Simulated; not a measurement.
# CeB6, PBE: a self-consistent calculation at fixed positions

Program: an electronic-structure code (development build), plane waves with its own PAW datasets. The cell is a known structure type with other elements put in, at an estimated volume. It was generated, and needn't be a real material.

## Input

Lengths are in Å, energies in eV and positions fractional. Keys for the starting density, mixing and convergence are left out.

```yaml
crystal:
  lattice:
    - [4.09462309, 0.0, 0.0]
    - [0.0, 4.09462309, 0.0]
    - [0.0, 0.0, 4.09462309]
  atoms:
    - { symbol: Ce, position: [0.0, 0.0, 0.0], spin: 1.0 }
    - { symbol: B, position: [0.2043, 0.5, 0.5] }
    - { symbol: B, position: [0.5, 0.2043, 0.5] }
    - { symbol: B, position: [0.7957, 0.5, 0.5] }
    - { symbol: B, position: [0.5, 0.7957, 0.5] }
    - { symbol: B, position: [0.5, 0.5, 0.2043] }
    - { symbol: B, position: [0.5, 0.5, 0.7957] }
kpoints:
  mp_grid: { grid: [5, 5, 5], shift: [0.0, 0.0, 0.0] }
magnetization:
  spin_polarized: true
scf:
  occupations: { method: fermi_dirac }
hamiltonian:
  pseudopotentials: { kind: paw }
  xc: pbe
basis:
  ecutwfc: 420
```

## Result

- Free energy: -7514.6543 eV per cell, -1073.5220 eV per atom (its zero depends on the PAW datasets)
- Energy extrapolated to zero smearing: -7514.5663 eV per cell
- Valence electrons: 30
- k-points at the start of the run: 10
- Spin: collinear
- Total spin moment of the cell: about 0.7 μB

Electrons near each atom are the smooth valence density's integral over a sphere (radii in Å: Ce 1.40, B 1.15). The spheres may overlap, only waves up to 11 Å⁻¹ are summed, and the values aren't ionic charges. The spin moments are the program's own, from other spheres that don't overlap.

| Atom | Electrons | Spin moment, μB |
|---|---|---|
| Ce 1 | 9.30 | 0.63 |
| B 2 | 3.73 | 0.00 |
| B 3 | 3.73 | 0.00 |
| B 4 | 3.73 | 0.00 |
| B 5 | 3.73 | 0.00 |
| B 6 | 3.73 | 0.00 |
| B 7 | 3.73 | 0.00 |

Long-wave Fourier components of the smooth valence density, as its integral over the cell times exp(-iG·r), in electrons:

| h k l | d, Å | Re | Im |
|---|---|---|---|
| 0 0 1 | 4.095 | -0.06 | 0.00 |
| 0 1 0 | 4.095 | -0.06 | 0.00 |
| 1 0 0 | 4.095 | -0.06 | 0.00 |
| 0 1 1 | 2.895 | 5.45 | 0.00 |
| 0 1 -1 | 2.895 | 5.45 | 0.00 |
| 1 0 1 | 2.895 | 5.45 | 0.00 |
| 1 0 -1 | 2.895 | 5.45 | 0.00 |
| 1 1 0 | 2.895 | 5.45 | 0.00 |
| 1 -1 0 | 2.895 | 5.45 | 0.00 |
| 1 1 1 | 2.364 | 4.36 | 0.00 |
| 1 1 -1 | 2.364 | 4.36 | 0.00 |
| 1 -1 1 | 2.364 | 4.36 | 0.00 |
| 1 -1 -1 | 2.364 | 4.36 | 0.00 |
| 0 0 2 | 2.047 | 3.14 | 0.00 |

This state isn't known to be the ground state. An open f shell has many self-consistent states, and a run often ends in a higher one.
